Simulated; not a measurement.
# Cu3VSe4, r2SCAN +U: a self-consistent calculation at fixed positions

Program: an electronic-structure code (development build), plane waves with its own PAW datasets. The cell is strained, with displaced atoms. It was generated, and needn't be a real material.

## Input

Lengths are in Å, energies in eV and positions fractional. Keys for the starting density, mixing and convergence are left out.

```yaml
crystal:
  lattice:
    - [5.633812, 0.032266, 0.012885]
    - [0.032266, 5.712374, 0.017251]
    - [0.012885, 0.017251, 5.59526]
  atoms:
    - { symbol: Cu, position: [0.027809, 0.450688, 0.51063] }
    - { symbol: Cu, position: [0.497053, 0.000172, 0.528083] }
    - { symbol: Cu, position: [0.484958, 0.534857, 0.982774] }
    - { symbol: V, position: [0.530544, 0.496316, 0.49776] }
    - { symbol: Se, position: [0.242377, 0.212988, 0.242952] }
    - { symbol: Se, position: [0.256898, 0.71396, 0.699312] }
    - { symbol: Se, position: [0.770174, 0.726809, 0.24804] }
    - { symbol: Se, position: [0.764436, 0.271685, 0.753437] }
kpoints:
  mp_grid: { grid: [3, 3, 3], shift: [0.5, 0.0, 0.5] }
magnetization:
  spin_polarized: true
scf:
  occupations: { method: fermi_dirac, width: 0.0203 }
hamiltonian:
  pseudopotentials: { kind: paw }
  xc: r2scan
  hubbard:
    projectors: all-electron-ortho-atomic
    sites:
      - { species: Cu, l: d, u_eff: 4.92 }
      - { species: V, l: d, u_eff: 2.7 }
    double_counting: amf
basis:
  ecutwfc: 500
```

## Result

- Free energy: -44726.7938 eV per cell, -5590.8492 eV per atom (its zero depends on the PAW datasets)
- Energy extrapolated to zero smearing: -44726.7938 eV per cell
- Valence electrons: 134
- k-points at the start of the run: 14
- Spin: collinear, with every site's spin moment under 0.01 μB

Electrons near each atom are the smooth valence density's integral over a sphere (radii in Å: Cu 1.40, V 1.40, Se 1.40). The spheres may overlap, only waves up to 11 Å⁻¹ are summed, and the values aren't ionic charges.

| Atom | Electrons |
|---|---|
| Cu 1 | 18.86 |
| Cu 2 | 18.50 |
| Cu 3 | 18.57 |
| V 4 | 12.37 |
| Se 5 | 15.00 |
| Se 6 | 15.38 |
| Se 7 | 15.08 |
| Se 8 | 15.21 |

Long-wave Fourier components of the smooth valence density, as its integral over the cell times exp(-iG·r), in electrons:

| h k l | d, Å | Re | Im |
|---|---|---|---|
| 0 1 0 | 5.712 | -31.3 | -1.85 |
| 1 0 0 | 5.633 | -25.4 | -3.02 |
| 0 0 1 | 5.595 | -31.6 | 5.17 |
| 1 1 0 | 4.034 | -6.54 | -10.5 |
| 0 1 1 | 4.009 | -4.48 | -1.16 |
| 1 -1 0 | 3.988 | -5.70 | 7.17 |
| 0 1 -1 | 3.985 | -6.46 | 9.40 |
| 1 0 1 | 3.979 | -6.34 | -1.45 |
| 1 0 -1 | 3.961 | -5.87 | 8.48 |
| 1 1 1 | 3.284 | 29.7 | 43.4 |
| 1 1 -1 | 3.260 | 34.5 | -41.1 |
| 1 -1 -1 | 3.249 | 46.1 | 44.8 |
| 1 -1 1 | 3.246 | 29.1 | -47.4 |
| 0 2 0 | 2.856 | 7.62 | -6.99 |

This state isn't known to be the ground state.
